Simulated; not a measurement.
# Sb2W2Rb2, LDA: a self-consistent calculation at fixed positions

Program: an electronic-structure code (development build), plane waves with its own PAW datasets. The cell is a known structure type with other elements put in, at an estimated volume. It was generated, and needn't be a real material.

## Input

Lengths are in Å, energies in eV and positions fractional. Keys for the starting density, mixing and convergence are left out.

```yaml
crystal:
  lattice:
    - [4.526512, 0.0, 0.0]
    - [0.0, 4.526512, 0.0]
    - [0.0, 0.0, 8.295862]
  atoms:
    - { symbol: Sb, position: [0.0, 0.5, 0.1884] }
    - { symbol: Sb, position: [0.5, 0.0, 0.8116] }
    - { symbol: W, position: [0.0, 0.0, 0.0], spin: 1, spin_axis: [0.0, 0.0, 1.0] }
    - { symbol: W, position: [0.5, 0.5, 0.0], spin: -1, spin_axis: [0.0, 0.0, 1.0] }
    - { symbol: Rb, position: [0.0, 0.5, 0.6434] }
    - { symbol: Rb, position: [0.5, 0.0, 0.3566] }
kpoints:
  mp_grid: { grid: [4, 4, 2], shift: [0.0, 0.0, 0.0] }
magnetization:
  noncollinear: true
  spin_orbit: false
scf:
  occupations: { method: cold, width: 0.0332 }
hamiltonian:
  pseudopotentials: { kind: paw }
  xc: lda
basis:
  ecutwfc: 420
```

## Result

- Free energy: -39270.4426 eV per cell, -6545.0738 eV per atom (its zero depends on the PAW datasets)
- Energy extrapolated to zero smearing: -39270.4422 eV per cell
- Valence electrons: 76
- k-points at the start of the run: 12
- Spin: spinor wavefunctions, with every site's spin moment under 0.01 μB

Electrons near each atom are the smooth valence density's integral over a sphere (radii in Å: Sb 1.40, W 1.40, Rb 1.40). The spheres may overlap, only waves up to 11 Å⁻¹ are summed, and the values aren't ionic charges.

| Atom | Electrons |
|---|---|
| Sb 1 | 13.40 |
| Sb 2 | 13.40 |
| W 3 | 12.29 |
| W 4 | 12.29 |
| Rb 5 | 7.50 |
| Rb 6 | 7.50 |

Long-wave Fourier components of the smooth valence density, as its integral over the cell times exp(-iG·r), in electrons:

| h k l | d, Å | Re | Im |
|---|---|---|---|
| 0 0 1 | 8.296 | 26.3 | 0.00 |
| 0 0 2 | 4.148 | 0.75 | 0.00 |
| 0 1 1 | 3.974 | 0.00 | 11.4 |
| 0 1 -1 | 3.974 | 0.00 | -11.4 |
| 1 0 1 | 3.974 | 0.00 | -11.4 |
| 1 0 -1 | 3.974 | 0.00 | 11.4 |
| 1 1 0 | 3.201 | -12.2 | 0.00 |
| 1 -1 0 | 3.201 | -12.2 | 0.00 |
| 0 1 2 | 3.058 | 0.00 | 20.8 |
| 0 1 -2 | 3.058 | 0.00 | -20.8 |
| 1 0 2 | 3.058 | 0.00 | -20.8 |
| 1 0 -2 | 3.058 | 0.00 | 20.8 |
| 1 1 1 | 2.986 | 13.1 | 0.00 |
| 1 1 -1 | 2.986 | 13.1 | 0.00 |

This state isn't known to be the ground state.
